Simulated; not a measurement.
# Na2Si2Gd2, PBE: a self-consistent calculation at fixed positions

Program: an electronic-structure code (development build), plane waves with its own PAW datasets. The cell is a known structure type with other elements put in, then strained and with its atoms displaced. It was generated, and needn't be a real material.

## Input

Lengths are in Å, energies in eV and positions fractional. Keys for the starting density, mixing and convergence are left out.

```yaml
crystal:
  lattice:
    - [4.358366, 0.004537, -0.019903]
    - [0.004537, 4.391632, 0.01965]
    - [-0.031412, 0.031013, 6.855694]
  atoms:
    - { symbol: Na, position: [0.741052, 0.260677, 0.009832] }
    - { symbol: Na, position: [0.25688, 0.73859, 0.995077] }
    - { symbol: Si, position: [0.253494, 0.254348, 0.178719] }
    - { symbol: Si, position: [0.750183, 0.757747, 0.817215] }
    - { symbol: Gd, position: [0.243472, 0.249055, 0.679416] }
    - { symbol: Gd, position: [0.766818, 0.747095, 0.315303] }
kpoints:
  mp_grid: { grid: [4, 4, 3], shift: [0.0, 0.5, 0.5] }
magnetization:
  spin_polarized: false
scf:
  occupations: { method: fermi_dirac }
  lower_state_search: "off"
hamiltonian:
  pseudopotentials: { kind: paw }
  xc: pbe
basis:
  ecutwfc: 420
```

## Result

- Free energy: -22893.0246 eV per cell, -3815.5041 eV per atom (its zero depends on the PAW datasets)
- Energy extrapolated to zero smearing: -22892.1449 eV per cell
- Valence electrons: 62
- k-points at the start of the run: 24
- Spin: not polarised

Electrons near each atom are the smooth valence density's integral over a sphere (radii in Å: Na 1.40, Si 1.40, Gd 1.40). The spheres may overlap, only waves up to 11 Å⁻¹ are summed, and the values aren't ionic charges.

| Atom | Electrons |
|---|---|
| Na 1 | 8.92 |
| Na 2 | 8.92 |
| Si 3 | 3.30 |
| Si 4 | 3.27 |
| Gd 5 | 15.78 |
| Gd 6 | 15.79 |

Long-wave Fourier components of the smooth valence density, as its integral over the cell times exp(-iG·r), in electrons:

| h k l | d, Å | Re | Im |
|---|---|---|---|
| 0 0 1 | 6.855 | 6.29 | -0.44 |
| 0 1 0 | 4.391 | -1.17 | -0.01 |
| 1 0 0 | 4.358 | 1.17 | -0.07 |
| 0 1 1 | 3.713 | 17.4 | 0.76 |
| 1 0 -1 | 3.693 | -21.0 | 1.01 |
| 0 1 -1 | 3.683 | -19.2 | -0.09 |
| 1 0 1 | 3.663 | 18.0 | -0.34 |
| 0 0 2 | 3.428 | -3.60 | -1.00 |
| 1 1 0 | 3.097 | -10.5 | 0.67 |
| 1 -1 0 | 3.090 | 10.5 | -0.94 |
| 1 -1 -1 | 2.831 | -18.8 | 0.18 |
| 1 1 -1 | 2.822 | 19.2 | 0.09 |
| 1 1 1 | 2.822 | 21.6 | -0.09 |
| 1 -1 1 | 2.804 | -21.8 | 0.43 |

This state isn't known to be the ground state.
